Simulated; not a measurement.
# S6Cu4Sn2, r2SCAN: a self-consistent calculation at fixed positions

Program: an electronic-structure code (development build), plane waves with its own PAW datasets. The cell is a crystal's, with a point defect. It was generated, and needn't be a real material.

## Input

Lengths are in Å, energies in eV and positions fractional. Keys for the starting density, mixing and convergence are left out.

```yaml
crystal:
  lattice:
    - [3.378084, 5.820823, 0.019888]
    - [3.37932, -5.821537, -0.008904]
    - [2.247594, -0.015916, -6.364397]
  atoms:
    - { symbol: S, position: [0.101137, 0.930686, 0.969205] }
    - { symbol: Cu, position: [0.936303, 0.122901, 0.453652] }
    - { symbol: Cu, position: [0.773266, 0.275827, 0.968885] }
    - { symbol: Cu, position: [0.254626, 0.758696, 0.448154] }
    - { symbol: Sn, position: [0.454088, 0.625498, 0.968002] }
    - { symbol: Sn, position: [0.604254, 0.437039, 0.480953] }
    - { symbol: S, position: [0.835537, 0.017993, 0.827998] }
    - { symbol: S, position: [0.01734, 0.835607, 0.346452] }
    - { symbol: Cu, position: [0.635532, 0.104654, 0.34029] }
    - { symbol: S, position: [0.123103, 0.645962, 0.840541] }
    - { symbol: S, position: [0.454231, 0.259298, 0.867368] }
    - { symbol: S, position: [0.273639, 0.469643, 0.376218] }
kpoints:
  mp_grid: { grid: [3, 3, 3], shift: [0.5, 0.0, 0.0] }
magnetization:
  spin_polarized: false
scf:
  occupations: { method: fermi_dirac }
  lower_state_search: "off"
hamiltonian:
  pseudopotentials: { kind: paw }
  xc: r2scan
total_charge: -1
basis:
  ecutwfc: 500
```

## Result

- Free energy: -44025.3221 eV per cell, -3668.7768 eV per atom (its zero depends on the PAW datasets)
- Energy extrapolated to zero smearing: -44025.2292 eV per cell
- Valence electrons: 141
- k-points at the start of the run: 14
- Spin: not polarised

Electrons near each atom are the smooth valence density's integral over a sphere (radii in Å: S 1.32, Cu 1.40, Sn 1.40). The spheres may overlap, only waves up to 11 Å⁻¹ are summed, and the values aren't ionic charges.

| Atom | Electrons |
|---|---|
| S 1 | 5.37 |
| Cu 2 | 18.72 |
| Cu 3 | 18.69 |
| Cu 4 | 18.99 |
| Sn 5 | 12.27 |
| Sn 6 | 12.30 |
| S 7 | 5.45 |
| S 8 | 5.51 |
| Cu 9 | 18.61 |
| S 10 | 5.39 |
| S 11 | 5.51 |
| S 12 | 5.59 |

Long-wave Fourier components of the smooth valence density, as its integral over the cell times exp(-iG·r), in electrons:

| h k l | d, Å | Re | Im |
|---|---|---|---|
| 0 0 1 | 6.368 | -19.4 | -15.8 |
| 1 -1 0 | 5.821 | -29.4 | 14.2 |
| 1 0 0 | 5.595 | -4.60 | 15.1 |
| 0 1 0 | 5.588 | 9.23 | -15.3 |
| 0 1 1 | 4.987 | -16.6 | -17.5 |
| 1 0 1 | 4.975 | -3.84 | 13.4 |
| 1 -1 -1 | 4.307 | -3.15 | -14.9 |
| 1 -1 1 | 4.286 | 5.63 | 8.12 |
| 1 0 -1 | 3.706 | -8.78 | 6.21 |
| 0 1 -1 | 3.698 | -11.2 | 7.05 |
| 1 1 1 | 3.326 | -1.91 | -11.7 |
| 2 -1 0 | 3.317 | 2.32 | 1.71 |
| 1 -2 0 | 3.313 | -14.1 | 6.50 |
| 0 1 2 | 3.199 | -2.08 | 7.52 |

This state isn't known to be the ground state.
